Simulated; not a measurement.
# Ho2Si2O7, PBE: a self-consistent calculation at fixed positions

Program: an electronic-structure code (development build), plane waves with its own PAW datasets. The cell is a known structure type with other elements put in, then strained and with its atoms displaced. It was generated, and needn't be a real material.

## Input

Lengths are in Å, energies in eV and positions fractional. Keys for the starting density, mixing and convergence are left out.

```yaml
crystal:
  lattice:
    - [3.458417, 4.521517, 0.0497]
    - [3.554318, -4.595017, 0.026882]
    - [0.966262, -0.022492, -4.559194]
  atoms:
    - { symbol: Ho, position: [0.303364, 0.68715, 0.006206] }
    - { symbol: Ho, position: [0.700461, 0.309407, 0.004958] }
    - { symbol: Si, position: [0.21954, 0.218469, 0.589976] }
    - { symbol: Si, position: [0.780175, 0.783524, 0.409426] }
    - { symbol: O, position: [0.007491, 0.001517, 0.50014] }
    - { symbol: O, position: [0.390802, 0.380621, 0.281731] }
    - { symbol: O, position: [0.619309, 0.618016, 0.712078] }
    - { symbol: O, position: [0.385075, 0.084865, 0.7841] }
    - { symbol: O, position: [0.909197, 0.611557, 0.217847] }
    - { symbol: O, position: [0.618557, 0.912396, 0.224723] }
    - { symbol: O, position: [0.086921, 0.386288, 0.786161] }
kpoints:
  mp_grid: { grid: [4, 3, 4], shift: [0.0, 0.0, 0.5] }
magnetization:
  spin_polarized: false
scf:
  occupations: { method: fermi_dirac }
  lower_state_search: "off"
hamiltonian:
  pseudopotentials: { kind: paw }
  xc: pbe
basis:
  ecutwfc: 420
```

## Result

- Free energy: -27892.7313 eV per cell, -2535.7028 eV per atom (its zero depends on the PAW datasets)
- Energy extrapolated to zero smearing: -27891.9911 eV per cell
- Valence electrons: 92
- k-points at the start of the run: 24
- Spin: not polarised

Electrons near each atom are the smooth valence density's integral over a sphere (radii in Å: Ho 1.40, Si 1.40, O 0.95). The spheres may overlap, only waves up to 11 Å⁻¹ are summed, and the values aren't ionic charges.

| Atom | Electrons |
|---|---|
| Ho 1 | 18.96 |
| Ho 2 | 18.99 |
| Si 3 | 6.76 |
| Si 4 | 6.94 |
| O 5 | 5.92 |
| O 6 | 5.83 |
| O 7 | 5.84 |
| O 8 | 5.81 |
| O 9 | 5.82 |
| O 10 | 5.86 |
| O 11 | 5.82 |

Long-wave Fourier components of the smooth valence density, as the integral over the cell of the density times exp(-iG·r), in electrons:

| h k l | d, Å | Re | Im |
|---|---|---|---|
| 0 1 0 | 5.541 | -13.9 | -0.21 |
| 1 0 0 | 5.438 | -12.0 | 0.36 |
| 0 0 1 | 4.569 | 26.6 | -1.29 |
| 1 -1 0 | 4.558 | -11.4 | 0.04 |
| 0 1 1 | 3.844 | -8.99 | 0.04 |
| 1 0 1 | 3.794 | -6.29 | 0.56 |
| 1 1 0 | 3.438 | 13.4 | -0.51 |
| 0 1 -1 | 3.275 | -20.2 | -0.83 |
| 1 0 -1 | 3.262 | -18.4 | -0.60 |
| 1 -1 -1 | 3.236 | -31.2 | 0.08 |
| 1 -1 1 | 3.218 | -31.2 | 1.11 |
| 1 1 1 | 3.050 | 32.7 | -0.77 |
| 1 -2 0 | 2.799 | 20.0 | -0.69 |
| 0 2 0 | 2.771 | -9.24 | -0.39 |

This state isn't known to be the ground state. Spin polarisation was switched off, and a magnetic state may lie much lower.
